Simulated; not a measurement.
# O5Si, r2SCAN: a self-consistent calculation at fixed positions

Program: an electronic-structure code (development build), plane waves with its own PAW datasets. The cell is a known structure type with other elements put in, at an estimated volume. It was generated, and needn't be a real material.

## Input

Lengths are in Å, energies in eV and positions fractional. Keys for the starting density, mixing and convergence are left out.

```yaml
crystal:
  lattice:
    - [2.108207, 3.651521, 0.0]
    - [-2.108207, 3.651521, 0.0]
    - [0.0, 0.0, 3.33784]
  atoms:
    - { symbol: O, position: [0.5, 0.5, 0.5] }
    - { symbol: O, position: [0.5, 0.0, 0.5] }
    - { symbol: O, position: [0.0, 0.5, 0.5] }
    - { symbol: O, position: [0.3333, 0.3334, 0.0] }
    - { symbol: O, position: [0.6666, 0.6667, 0.0] }
    - { symbol: Si, position: [0.0, 0.0, 0.0] }
kpoints:
  mp_grid: { grid: [5, 5, 5], shift: [0.0, 0.0, 0.5] }
magnetization:
  spin_polarized: false
scf:
  occupations: { method: fermi_dirac }
  lower_state_search: "off"
hamiltonian:
  pseudopotentials: { kind: paw }
  xc: r2scan
basis:
  ecutwfc: 500
```

## Result

- Free energy: -3457.4291 eV per cell, -576.2382 eV per atom (its zero depends on the PAW datasets)
- Energy extrapolated to zero smearing: -3457.3771 eV per cell
- Valence electrons: 34
- k-points at the start of the run: 27
- Spin: not polarised

Electrons near each atom are the smooth valence density's integral over a sphere (radii in Å: O 0.95, Si 1.40). The spheres may overlap, only waves up to 11 Å⁻¹ are summed, and the values aren't ionic charges.

| Atom | Electrons |
|---|---|
| O 1 | 5.29 |
| O 2 | 5.29 |
| O 3 | 5.29 |
| O 4 | 5.35 |
| O 5 | 5.35 |
| Si 6 | 2.51 |

Long-wave Fourier components of the smooth valence density, as its integral over the cell times exp(-iG·r), in electrons:

| h k l | d, Å | Re | Im |
|---|---|---|---|
| 1 0 0 | 3.651 | -8.10 | 0.00 |
| 0 1 0 | 3.651 | -8.10 | 0.00 |
| 1 1 0 | 3.651 | -8.10 | 0.00 |
| 0 0 1 | 3.338 | -3.26 | 0.00 |
| 1 0 1 | 2.464 | 0.29 | 0.00 |
| 1 0 -1 | 2.464 | 0.29 | 0.00 |
| 0 1 1 | 2.464 | 0.29 | 0.00 |
| 0 1 -1 | 2.464 | 0.29 | 0.00 |
| 1 1 1 | 2.464 | 0.29 | 0.00 |
| 1 1 -1 | 2.464 | 0.29 | 0.00 |
| 1 -1 0 | 2.108 | 2.90 | 0.00 |
| 2 1 0 | 2.108 | 2.90 | 0.00 |
| 1 2 0 | 2.108 | 2.90 | 0.00 |
| 2 0 0 | 1.826 | 5.01 | 0.00 |

This state isn't known to be the ground state.
